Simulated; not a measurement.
# Lu2Cr4O8, PBE: a self-consistent calculation at fixed positions

Program: an electronic-structure code (development build), plane waves with its own PAW datasets. The cell is a known structure type with other elements put in, at an estimated volume. It was generated, and needn't be a real material.

## Input

Lengths are in Å, energies in eV and positions fractional. Keys for the starting density, mixing and convergence are left out.

```yaml
crystal:
  lattice:
    - [0.0, 4.32220369, 4.32220369]
    - [4.32220369, 0.0, 4.32220369]
    - [4.32220369, 4.32220369, 0.0]
  atoms:
    - { symbol: Lu, position: [0.125, 0.125, 0.125], spin: 0.0 }
    - { symbol: Lu, position: [0.875, 0.875, 0.875], spin: 0.0 }
    - { symbol: Cr, position: [0.5, 0.5, 0.5], spin: 3.0 }
    - { symbol: Cr, position: [0.0, 0.5, 0.5], spin: -3.0 }
    - { symbol: Cr, position: [0.5, 0.5, 0.0], spin: 3.0 }
    - { symbol: Cr, position: [0.5, 0.0, 0.5], spin: -3.0 }
    - { symbol: O, position: [0.2614, 0.2614, 0.2614], spin: 0.0 }
    - { symbol: O, position: [0.2842, 0.7386, 0.7386], spin: 0.0 }
    - { symbol: O, position: [0.2614, 0.2614, 0.7158], spin: 0.0 }
    - { symbol: O, position: [0.7386, 0.2842, 0.7386], spin: 0.0 }
    - { symbol: O, position: [0.7158, 0.2614, 0.2614], spin: 0.0 }
    - { symbol: O, position: [0.7386, 0.7386, 0.7386], spin: 0.0 }
    - { symbol: O, position: [0.2614, 0.7158, 0.2614], spin: 0.0 }
    - { symbol: O, position: [0.7386, 0.7386, 0.2842], spin: 0.0 }
kpoints:
  mp_grid: { grid: [4, 4, 4], shift: [0.0, 0.0, 0.0] }
magnetization:
  spin_polarized: true
scf:
  occupations: { method: cold, width: 0.1874 }
hamiltonian:
  pseudopotentials: { kind: paw }
  xc: pbe
basis:
  ecutwfc: 420
```

## Result

- Free energy: -47526.1763 eV per cell, -3394.7269 eV per atom (its zero depends on the PAW datasets)
- Energy extrapolated to zero smearing: -47526.1658 eV per cell
- Valence electrons: 154
- k-points at the start of the run: 18
- Spin: collinear
- Total spin moment of the cell: about 0.0 μB

Electrons near each atom are the smooth valence density's integral over a sphere (radii in Å: Lu 1.40, Cr 1.40, O 0.95). The spheres may overlap, only waves up to 11 Å⁻¹ are summed, and the values aren't ionic charges. The spin moments are the program's own, from other spheres that don't overlap.

| Atom | Electrons | Spin moment, μB |
|---|---|---|
| Lu 1 | 23.56 | 0.00 |
| Lu 2 | 23.56 | 0.00 |
| Cr 3 | 13.68 | 2.67 |
| Cr 4 | 13.68 | -2.67 |
| Cr 5 | 13.68 | 2.67 |
| Cr 6 | 13.68 | -2.67 |
| O 7 | 5.77 | -0.01 |
| O 8 | 5.77 | 0.01 |
| O 9 | 5.77 | -0.01 |
| O 10 | 5.77 | 0.01 |
| O 11 | 5.77 | 0.01 |
| O 12 | 5.77 | -0.01 |
| O 13 | 5.77 | 0.01 |
| O 14 | 5.77 | -0.01 |

Long-wave Fourier components of the smooth valence density, as its integral over the cell times exp(-iG·r), in electrons:

| h k l | d, Å | Re | Im |
|---|---|---|---|
| 0 0 1 | 4.991 | 1.82 | 0.00 |
| 0 1 0 | 4.991 | 1.82 | 0.00 |
| 1 0 0 | 4.991 | 1.82 | 0.00 |
| 1 1 1 | 4.991 | -1.82 | 0.00 |
| 0 1 -1 | 3.056 | 35.6 | 0.00 |
| 1 0 -1 | 3.056 | 35.6 | 0.00 |
| 1 1 2 | 3.056 | -35.6 | 0.00 |
| 1 2 1 | 3.056 | -35.6 | 0.00 |
| 1 -1 0 | 3.056 | 35.6 | 0.00 |
| 2 1 1 | 3.056 | -35.6 | 0.00 |
| 0 1 2 | 2.606 | -38.2 | 0.00 |
| 0 2 1 | 2.606 | -38.2 | 0.00 |
| 1 0 2 | 2.606 | -38.2 | 0.00 |
| 1 2 2 | 2.606 | -38.2 | 0.00 |

This state isn't known to be the ground state.
